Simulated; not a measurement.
# WBr6, a composed functional: a self-consistent calculation at fixed positions

Program: an electronic-structure code (development build), plane waves with its own PAW datasets. The cell is a known structure type with other elements put in, at an estimated volume. It was generated, and needn't be a real material.

## Input

Lengths are in Å, energies in eV and positions fractional. Keys for the starting density, mixing and convergence are left out.

```yaml
crystal:
  lattice:
    - [3.23164537, 5.59737046, 0.0]
    - [-3.23164537, 5.59737046, 0.0]
    - [-3.23164537, 1.86578614, 5.9027422]
  atoms:
    - { symbol: W, position: [0.0, 0.0, 0.0] }
    - { symbol: Br, position: [0.375, 0.84, 0.24] }
    - { symbol: Br, position: [0.785, 0.135, 0.24] }
    - { symbol: Br, position: [0.08, 0.545, 0.24] }
    - { symbol: Br, position: [0.625, 0.16, 0.76] }
    - { symbol: Br, position: [0.215, 0.865, 0.76] }
    - { symbol: Br, position: [0.92, 0.455, 0.76] }
kpoints:
  mp_grid: { grid: [4, 4, 3], shift: [0.0, 0.0, 0.5] }
magnetization:
  spin_polarized: false
scf:
  occupations: { method: fermi_dirac, width: 0.0361 }
  lower_state_search: "off"
hamiltonian:
  pseudopotentials: { kind: paw }
  xc: { exchange: slater, correlation: vwn5 }
basis:
  ecutwfc: 420
```

## Result

- Free energy: -26298.7346 eV per cell, -3756.9621 eV per atom (its zero depends on the PAW datasets)
- Energy extrapolated to zero smearing: -26298.7346 eV per cell
- Valence electrons: 56
- k-points at the start of the run: 26
- Spin: not polarised

Electrons near each atom are the smooth valence density's integral over a sphere (radii in Å: W 1.40, Br 1.40). The spheres may overlap, only waves up to 11 Å⁻¹ are summed, and the values aren't ionic charges.

| Atom | Electrons |
|---|---|
| W 1 | 12.72 |
| Br 2 | 6.13 |
| Br 3 | 6.13 |
| Br 4 | 6.13 |
| Br 5 | 6.13 |
| Br 6 | 6.13 |
| Br 7 | 6.13 |

Long-wave Fourier components of the smooth valence density, as its integral over the cell times exp(-iG·r), in electrons:

| h k l | d, Å | Re | Im |
|---|---|---|---|
| 0 0 1 | 5.903 | 13.6 | 0.00 |
| 0 1 1 | 5.337 | 15.0 | 0.00 |
| 1 0 0 | 5.337 | 15.0 | 0.00 |
| 1 1 0 | 5.337 | 15.0 | 0.00 |
| 1 0 -1 | 4.731 | 12.6 | 0.00 |
| 0 1 0 | 4.731 | 12.6 | 0.00 |
| 1 1 1 | 4.731 | 12.6 | 0.00 |
| 0 1 2 | 3.472 | 6.89 | 0.00 |
| 1 0 1 | 3.472 | 6.89 | 0.00 |
| 1 1 -1 | 3.472 | 6.89 | 0.00 |
| 1 2 1 | 3.232 | -1.19 | 0.00 |
| 1 -1 -1 | 3.232 | -1.19 | 0.00 |
| 2 1 0 | 3.232 | -1.19 | 0.00 |
| 0 1 -1 | 2.993 | 5.07 | 0.00 |

This state isn't known to be the ground state.
